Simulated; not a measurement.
# Ta2Mo4, r2SCAN: a self-consistent calculation at fixed positions

Program: an electronic-structure code (development build), plane waves with its own PAW datasets. The cell is a known structure type with other elements put in, then strained and with its atoms displaced. It was generated, and needn't be a real material.

## Input

Lengths are in Å, energies in eV and positions fractional. Keys for the starting density, mixing and convergence are left out.

```yaml
crystal:
  lattice:
    - [-0.027103, 3.682927, 3.701187]
    - [3.639893, 0.036696, 3.637388]
    - [3.718368, 3.697603, -0.04178]
  atoms:
    - { symbol: Ta, position: [0.996955, 0.99836, 0.004434] }
    - { symbol: Ta, position: [0.243773, 0.250416, 0.253047] }
    - { symbol: Mo, position: [0.635835, 0.627993, 0.624174] }
    - { symbol: Mo, position: [0.105908, 0.644153, 0.617775] }
    - { symbol: Mo, position: [0.629207, 0.642184, 0.111568] }
    - { symbol: Mo, position: [0.620376, 0.125139, 0.636376] }
kpoints:
  mp_grid: { grid: [4, 4, 4], shift: [0.5, 0.0, 0.0] }
magnetization:
  spin_polarized: false
scf:
  occupations: { method: fermi_dirac }
  lower_state_search: "off"
hamiltonian:
  pseudopotentials: { kind: paw }
  xc: r2scan
basis:
  ecutwfc: 500
```

## Result

- Free energy: -39758.4844 eV per cell, -6626.4141 eV per atom (its zero depends on the PAW datasets)
- Energy extrapolated to zero smearing: -39758.3978 eV per cell
- Valence electrons: 82
- k-points at the start of the run: 32
- Spin: not polarised

Electrons near each atom are the smooth valence density's integral over a sphere (radii in Å: Ta 1.40, Mo 1.40). The spheres may overlap, only waves up to 11 Å⁻¹ are summed, and the values aren't ionic charges.

| Atom | Electrons |
|---|---|
| Ta 1 | 11.03 |
| Ta 2 | 11.01 |
| Mo 3 | 13.09 |
| Mo 4 | 13.09 |
| Mo 5 | 13.06 |
| Mo 6 | 13.13 |

Long-wave Fourier components of the smooth valence density, as its integral over the cell times exp(-iG·r), in electrons:

| h k l | d, Å | Re | Im |
|---|---|---|---|
| 0 0 1 | 4.306 | -4.90 | 6.01 |
| 1 0 0 | 4.284 | -3.80 | 7.05 |
| 1 1 1 | 4.242 | -5.37 | -5.69 |
| 0 1 0 | 4.186 | -3.57 | 7.19 |
| 0 1 1 | 3.691 | 0.07 | 0.04 |
| 1 1 0 | 3.689 | -2.33 | 0.06 |
| 1 0 1 | 3.672 | -3.07 | -0.35 |
| 1 0 -1 | 2.647 | 11.1 | 1.00 |
| 1 1 2 | 2.622 | 10.8 | -0.04 |
| 2 1 1 | 2.611 | 11.0 | -0.29 |
| 0 1 -1 | 2.594 | 10.7 | -0.15 |
| 1 -1 0 | 2.585 | 10.8 | -1.27 |
| 1 2 1 | 2.573 | 10.5 | -0.43 |
| 0 1 2 | 2.250 | 11.3 | 12.1 |

This state isn't known to be the ground state.
